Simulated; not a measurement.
# Pu2N2, PBE: a self-consistent calculation at fixed positions

Program: an electronic-structure code (development build), plane waves with its own PAW datasets. The cell is a known structure type with other elements put in, at an estimated volume. It was generated, and needn't be a real material.

## Input

Lengths are in Å, energies in eV and positions fractional. Keys for the starting density, mixing and convergence are left out.

```yaml
crystal:
  lattice:
    - [2.49635297, 2.49635297, 0.0]
    - [-2.49635297, 2.49635297, 0.0]
    - [0.0, 0.0, 4.99270594]
  atoms:
    - { symbol: Pu, position: [0.0, 0.0, 0.0], spin: 5.0 }
    - { symbol: Pu, position: [0.5, 0.5, 0.5], spin: 5.0 }
    - { symbol: "N", position: [0.0, 0.0, 0.5] }
    - { symbol: "N", position: [0.5, 0.5, 0.0] }
kpoints:
  mp_grid: { grid: [5, 5, 4], shift: [0.0, 0.0, 0.0] }
magnetization:
  spin_polarized: true
scf:
  occupations: { method: fermi_dirac, width: 0.0236 }
hamiltonian:
  pseudopotentials: { kind: paw }
  xc: pbe
basis:
  ecutwfc: 420
```

## Result

- Free energy: -30916.5765 eV per cell, -7729.1441 eV per atom (its zero depends on the PAW datasets)
- Energy extrapolated to zero smearing: -30916.5683 eV per cell
- Valence electrons: 42
- k-points at the start of the run: 18
- Spin: collinear
- Total spin moment of the cell: about 9.8 μB

Electrons near each atom are the smooth valence density's integral over a sphere (radii in Å: Pu 1.40, N 1.02). The spheres may overlap, only waves up to 11 Å⁻¹ are summed, and the values aren't ionic charges. The spin moments are the program's own, from other spheres that don't overlap.

| Atom | Electrons | Spin moment, μB |
|---|---|---|
| Pu 1 | 13.35 | 4.32 |
| Pu 2 | 13.35 | 4.32 |
| N 3 | 4.82 | -0.25 |
| N 4 | 4.82 | -0.25 |

Long-wave Fourier components of the smooth valence density, as the integral over the cell of the density times exp(-iG·r), in electrons:

| h k l | d, Å | Re | Im |
|---|---|---|---|
| 0 1 1 | 2.882 | 7.40 | 0.00 |
| 0 1 -1 | 2.882 | 7.40 | 0.00 |
| 1 0 1 | 2.882 | 7.40 | 0.00 |
| 1 0 -1 | 2.882 | 7.40 | 0.00 |
| 0 0 2 | 2.496 | 17.0 | 0.00 |
| 1 1 0 | 2.496 | 17.0 | 0.00 |
| 1 -1 0 | 2.496 | 17.0 | 0.00 |
| 0 2 0 | 1.765 | 7.80 | 0.00 |
| 1 1 2 | 1.765 | 7.79 | 0.00 |
| 1 1 -2 | 1.765 | 7.79 | 0.00 |
| 1 -1 2 | 1.765 | 7.79 | 0.00 |
| 1 -1 -2 | 1.765 | 7.79 | 0.00 |
| 2 0 0 | 1.765 | 7.80 | 0.00 |
| 1 2 1 | 1.505 | 0.34 | 0.00 |

This state isn't known to be the ground state. An open f shell has many self-consistent states, and a run often ends in a higher one.
